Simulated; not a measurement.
# Y6Ga6Mg6, RPBE: a self-consistent calculation at fixed positions

Program: an electronic-structure code (development build), plane waves with its own PAW datasets. The cell is strained, with displaced atoms. It was generated, and needn't be a real material.

## Input

Lengths are in Å, energies in eV and positions fractional. Keys for the starting density, mixing and convergence are left out.

```yaml
crystal:
  lattice:
    - [3.59535, 6.349238, -0.045107]
    - [-3.737954, 6.43157, -0.108985]
    - [0.077694, -0.108206, 8.993069]
  atoms:
    - { symbol: "Y", position: [0.533278, 0.426835, 0.247988] }
    - { symbol: "Y", position: [0.587013, 0.435838, 0.780962] }
    - { symbol: "Y", position: [0.413013, 0.944595, 0.242774] }
    - { symbol: "Y", position: [0.424285, 0.975585, 0.717036] }
    - { symbol: "Y", position: [0.032316, 0.569804, 0.280983] }
    - { symbol: "Y", position: [0.019635, 0.541872, 0.753492] }
    - { symbol: Ga, position: [0.340775, 0.328986, 0.013231] }
    - { symbol: Ga, position: [0.328369, 0.327544, 0.504502] }
    - { symbol: Ga, position: [0.59715, 0.71488, 0.001584] }
    - { symbol: Ga, position: [0.694523, 0.664713, 0.521517] }
    - { symbol: Ga, position: [0.981458, 0.963174, 0.241376] }
    - { symbol: Ga, position: [0.034782, 0.952638, 0.780463] }
    - { symbol: Mg, position: [0.202182, 0.752708, 0.979702] }
    - { symbol: Mg, position: [0.260682, 0.761836, 0.533278] }
    - { symbol: Mg, position: [0.731986, 0.94717, 0.981041] }
    - { symbol: Mg, position: [0.814235, 0.947049, 0.500339] }
    - { symbol: Mg, position: [0.014397, 0.275227, 0.009038] }
    - { symbol: Mg, position: [0.02251, 0.219353, 0.503574] }
kpoints:
  mp_grid: { grid: [3, 3, 2], shift: [0.0, 0.5, 0.5] }
magnetization:
  spin_polarized: false
scf:
  occupations: { method: fermi_dirac, width: 0.0873 }
  lower_state_search: "off"
hamiltonian:
  pseudopotentials: { kind: paw }
  xc: rpbe
basis:
  ecutwfc: 420
```

## Result

- Free energy: -57428.7882 eV per cell, -3190.4882 eV per atom (its zero depends on the PAW datasets)
- Energy extrapolated to zero smearing: -57428.7151 eV per cell
- Valence electrons: 204
- k-points at the start of the run: 9
- Spin: not polarised

Electrons near each atom are the smooth valence density's integral over a sphere (radii in Å: Y 1.40, Ga 1.40, Mg 1.40). The spheres may overlap, only waves up to 11 Å⁻¹ are summed, and the values aren't ionic charges.

| Atom | Electrons |
|---|---|
| Y 1 | 8.80 |
| Y 2 | 8.79 |
| Y 3 | 8.84 |
| Y 4 | 8.92 |
| Y 5 | 8.91 |
| Y 6 | 8.87 |
| Ga 7 | 12.11 |
| Ga 8 | 12.06 |
| Ga 9 | 12.24 |
| Ga 10 | 12.12 |
| Ga 11 | 12.02 |
| Ga 12 | 12.13 |
| Mg 13 | 9.19 |
| Mg 14 | 9.07 |
| Mg 15 | 9.04 |
| Mg 16 | 9.01 |
| Mg 17 | 8.94 |
| Mg 18 | 8.95 |

Long-wave Fourier components of the smooth valence density, as its integral over the cell times exp(-iG·r), in electrons:

| h k l | d, Å | Re | Im |
|---|---|---|---|
| 0 0 1 | 8.990 | 1.90 | 4.46 |
| 0 1 0 | 6.420 | 5.31 | 16.4 |
| 1 1 0 | 6.388 | 0.20 | 3.13 |
| 1 0 0 | 6.299 | 5.59 | -11.4 |
| 0 1 -1 | 5.292 | 4.25 | 0.93 |
| 1 1 -1 | 5.267 | -3.32 | 1.89 |
| 1 0 1 | 5.166 | -6.44 | -0.40 |
| 0 1 1 | 5.160 | -2.91 | 0.89 |
| 1 0 -1 | 5.152 | -6.36 | -1.58 |
| 1 1 1 | 5.150 | 9.96 | 1.46 |
| 0 0 2 | 4.495 | 27.4 | -1.21 |
| 0 1 -2 | 3.729 | -8.58 | -1.11 |
| 1 2 0 | 3.718 | 26.3 | 10.2 |
| 1 1 -2 | 3.718 | -14.6 | -8.18 |

This state isn't known to be the ground state.
